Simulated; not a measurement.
# Mn2Se2, PBE: a self-consistent calculation at fixed positions

Program: an electronic-structure code (development build), plane waves with its own PAW datasets. The cell is strained, with displaced atoms. It was generated, and needn't be a real material.

## Input

Lengths are in Å, energies in eV and positions fractional. Keys for the starting density, mixing and convergence are left out.

```yaml
crystal:
  lattice:
    - [-5.549112, 2.797866, 2.841198]
    - [2.743503, 0.028167, 2.750925]
    - [2.763961, 2.768966, 0.007709]
  atoms:
    - { symbol: Mn, position: [0.009031, 0.016998, 0.997397] }
    - { symbol: Mn, position: [0.504863, 0.494155, 0.501996] }
    - { symbol: Se, position: [0.252358, 0.732407, 0.742778] }
    - { symbol: Se, position: [0.752124, 0.274206, 0.237462] }
kpoints:
  mp_grid: { grid: [3, 5, 5], shift: [0.0, 0.0, 0.5] }
magnetization:
  spin_polarized: false
scf:
  occupations: { method: fermi_dirac }
  lower_state_search: "off"
hamiltonian:
  pseudopotentials: { kind: paw }
  xc: pbe
basis:
  ecutwfc: 420
```

## Result

- Free energy: -18732.4292 eV per cell, -4683.1073 eV per atom (its zero depends on the PAW datasets)
- Energy extrapolated to zero smearing: -18732.1364 eV per cell
- Valence electrons: 62
- k-points at the start of the run: 38
- Spin: not polarised

Electrons near each atom are the smooth valence density's integral over a sphere (radii in Å: Mn 1.40, Se 1.40). The spheres may overlap, only waves up to 11 Å⁻¹ are summed, and the values aren't ionic charges.

| Atom | Electrons |
|---|---|
| Mn 1 | 13.94 |
| Mn 2 | 13.94 |
| Se 3 | 14.92 |
| Se 4 | 14.91 |

Long-wave Fourier components of the smooth valence density, as its integral over the cell times exp(-iG·r), in electrons:

| h k l | d, Å | Re | Im |
|---|---|---|---|
| 1 0 0 | 6.468 | -0.04 | -0.35 |
| 1 -1 -1 | 3.327 | 2.68 | 0.83 |
| 0 0 1 | 3.325 | 0.39 | 0.34 |
| 0 1 0 | 3.309 | -3.09 | -1.51 |
| 2 0 0 | 3.234 | -1.19 | -1.27 |
| 0 1 1 | 3.202 | -0.96 | -1.67 |
| 1 0 -1 | 3.190 | -1.04 | 0.75 |
| 1 -1 0 | 3.159 | -0.89 | -0.34 |
| 1 1 0 | 2.771 | 39.9 | -2.26 |
| 1 0 1 | 2.769 | 40.1 | 0.15 |
| 2 -1 -1 | 2.764 | 39.9 | -2.47 |
| 1 1 1 | 2.560 | -2.32 | -1.38 |
| 2 0 -1 | 2.549 | -0.36 | -0.73 |
| 2 -1 0 | 2.525 | 2.60 | 0.83 |

This state isn't known to be the ground state.
